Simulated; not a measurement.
# PrCu2B2, r2SCAN +U: a self-consistent calculation at fixed positions

Program: an electronic-structure code (development build), plane waves with its own PAW datasets. The cell is a known structure type with other elements put in, at an estimated volume. It was generated, and needn't be a real material.

## Input

Lengths are in Å, energies in eV and positions fractional. Keys for the starting density, mixing and convergence are left out.

```yaml
crystal:
  lattice:
    - [0.0, 3.66281147, 0.0]
    - [3.66281147, 0.0, 0.0]
    - [1.83140573, 1.83140573, -5.0644209]
  atoms:
    - { symbol: Pr, position: [0.0, 0.0, 0.0], spin: 2.0 }
    - { symbol: Cu, position: [0.75, 0.25, 0.5], spin: 1.0 }
    - { symbol: Cu, position: [0.25, 0.75, 0.5], spin: 1.0 }
    - { symbol: B, position: [0.375, 0.375, 0.25] }
    - { symbol: B, position: [0.625, 0.625, 0.75] }
kpoints:
  mp_grid: { grid: [5, 5, 4], shift: [0.5, 0.5, 0.0] }
magnetization:
  spin_polarized: true
scf:
  occupations: { method: fermi_dirac }
hamiltonian:
  pseudopotentials: { kind: paw }
  xc: r2scan
  hubbard:
    projectors: all-electron-ortho-atomic
    sites: [{ species: Pr, l: f, u_eff: 6.66 }]
basis:
  ecutwfc: 500
```

## Result

- Free energy: -20523.6338 eV per cell, -4104.7268 eV per atom (its zero depends on the PAW datasets)
- Energy extrapolated to zero smearing: -20523.5852 eV per cell
- Valence electrons: 57
- k-points at the start of the run: 51 (the crystal's symmetry wasn't imposed)
- Spin: collinear
- Total spin moment of the cell: about 2.3 μB

Electrons near each atom are the smooth valence density's integral over a sphere (radii in Å: Pr 1.40, Cu 1.40, B 1.15). The spheres may overlap, only waves up to 11 Å⁻¹ are summed, and the values aren't ionic charges. The spin moments are the program's own, from other spheres that don't overlap.

| Atom | Electrons | Spin moment, μB |
|---|---|---|
| Pr 1 | 10.49 | 2.03 |
| Cu 2 | 18.97 | 0.01 |
| Cu 3 | 18.97 | 0.01 |
| B 4 | 2.59 | 0.01 |
| B 5 | 2.59 | 0.01 |

Eigenvalues of the Hubbard occupation matrices (spin up; spin down):

- Pr 1 4f: 0.00 0.01 0.01 0.01 0.01 1.00 1.00; 0.00 0.00 0.00 0.01 0.01 0.01 0.01

Long-wave Fourier components of the smooth valence density, as its integral over the cell times exp(-iG·r), in electrons:

| h k l | d, Å | Re | Im |
|---|---|---|---|
| 0 0 1 | 5.064 | -25.0 | 0.00 |
| 0 1 0 | 3.445 | 4.32 | 0.00 |
| 1 0 0 | 3.445 | 4.31 | 0.00 |
| 0 1 1 | 3.445 | 4.32 | 0.00 |
| 1 0 1 | 3.445 | 4.31 | 0.00 |
| 1 1 1 | 2.590 | -20.7 | 0.00 |
| 1 -1 0 | 2.590 | -20.7 | 0.00 |
| 0 0 2 | 2.532 | 28.8 | 0.00 |
| 0 1 -1 | 2.482 | 5.36 | 0.00 |
| 1 0 -1 | 2.482 | 5.36 | 0.00 |
| 0 1 2 | 2.482 | 5.35 | 0.00 |
| 1 0 2 | 2.482 | 5.36 | 0.00 |
| 1 1 0 | 2.306 | 28.6 | 0.00 |
| 1 -1 1 | 2.306 | 28.6 | 0.00 |

A later search on this cell and these settings reached a lower state, so the state above isn't the ground state. An open f shell has many self-consistent states, and a run often ends in a higher one.
